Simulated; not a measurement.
# Pt4Si2TmScSn, r2SCAN: a self-consistent calculation at fixed positions

Program: an electronic-structure code (development build), plane waves with its own PAW datasets. The cell is a stack of two films. It was generated, and needn't be a real material.

## Input

Lengths are in Å, energies in eV and positions fractional. Keys for the starting density, mixing and convergence are left out.

```yaml
crystal:
  lattice:
    - [4.355308, -0.019685, -0.034366]
    - [2.156602, 4.700406, -0.018935]
    - [-0.066301, -0.003161, 8.433779]
  atoms:
    - { symbol: Pt, position: [0.525715, 0.007651, 0.425715] }
    - { symbol: Pt, position: [0.097965, 0.858134, 0.179285] }
    - { symbol: Si, position: [0.693693, 0.655453, 0.245122] }
    - { symbol: Si, position: [0.923107, 0.212467, 0.370989] }
    - { symbol: Tm, position: [0.381418, 0.283417, 0.06709] }
    - { symbol: Sc, position: [0.710869, 0.645661, 0.781005] }
    - { symbol: Sn, position: [0.038767, 0.974963, 0.579082] }
    - { symbol: Pt, position: [0.36508, 0.308555, 0.68046] }
    - { symbol: Pt, position: [0.036454, 0.972941, 0.881173] }
kpoints:
  mp_grid: { grid: [5, 4, 2], shift: [0.5, 0.5, 0.0] }
magnetization:
  spin_polarized: false
scf:
  occupations: { method: fermi_dirac }
  lower_state_search: standard
hamiltonian:
  pseudopotentials: { kind: paw }
  xc: r2scan
basis:
  ecutwfc: 500
```

## Result

- Free energy: -72529.4427 eV per cell, -8058.8270 eV per atom (its zero depends on the PAW datasets)
- Energy extrapolated to zero smearing: -72529.2402 eV per cell
- Valence electrons: 128
- k-points at the start of the run: 20
- Spin: not polarised

Electrons near each atom are the smooth valence density's integral over a sphere (radii in Å: Pt 1.40, Si 1.40, Tm 1.40, Sc 1.40, Sn 1.40). The spheres may overlap, only waves up to 11 Å⁻¹ are summed, and the values aren't ionic charges.

| Atom | Electrons |
|---|---|
| Pt 1 | 17.54 |
| Pt 2 | 17.32 |
| Si 3 | 3.82 |
| Si 4 | 4.31 |
| Tm 5 | 20.82 |
| Sc 6 | 9.41 |
| Sn 7 | 12.92 |
| Pt 8 | 17.05 |
| Pt 9 | 17.13 |

Long-wave Fourier components of the smooth valence density, as its integral over the cell times exp(-iG·r), in electrons:

| h k l | d, Å | Re | Im |
|---|---|---|---|
| 0 0 1 | 8.433 | 5.54 | 5.21 |
| 0 1 0 | 4.710 | 33.5 | -11.3 |
| 0 0 2 | 4.216 | -0.01 | -13.8 |
| 0 1 -1 | 4.114 | -15.4 | 3.78 |
| 0 1 1 | 4.111 | -4.57 | -9.58 |
| 1 0 0 | 3.966 | -2.45 | -23.3 |
| 1 1 0 | 3.939 | 3.17 | 23.2 |
| 1 0 -1 | 3.609 | 10.7 | -15.4 |
| 1 1 -1 | 3.589 | 5.67 | 6.14 |
| 1 0 1 | 3.570 | 3.51 | -6.45 |
| 1 1 1 | 3.549 | 14.3 | 9.60 |
| 0 1 -2 | 3.143 | 26.6 | -26.6 |
| 0 1 2 | 3.140 | -1.71 | -2.13 |
| 1 0 -2 | 2.909 | 13.8 | -7.49 |

This state isn't known to be the ground state.
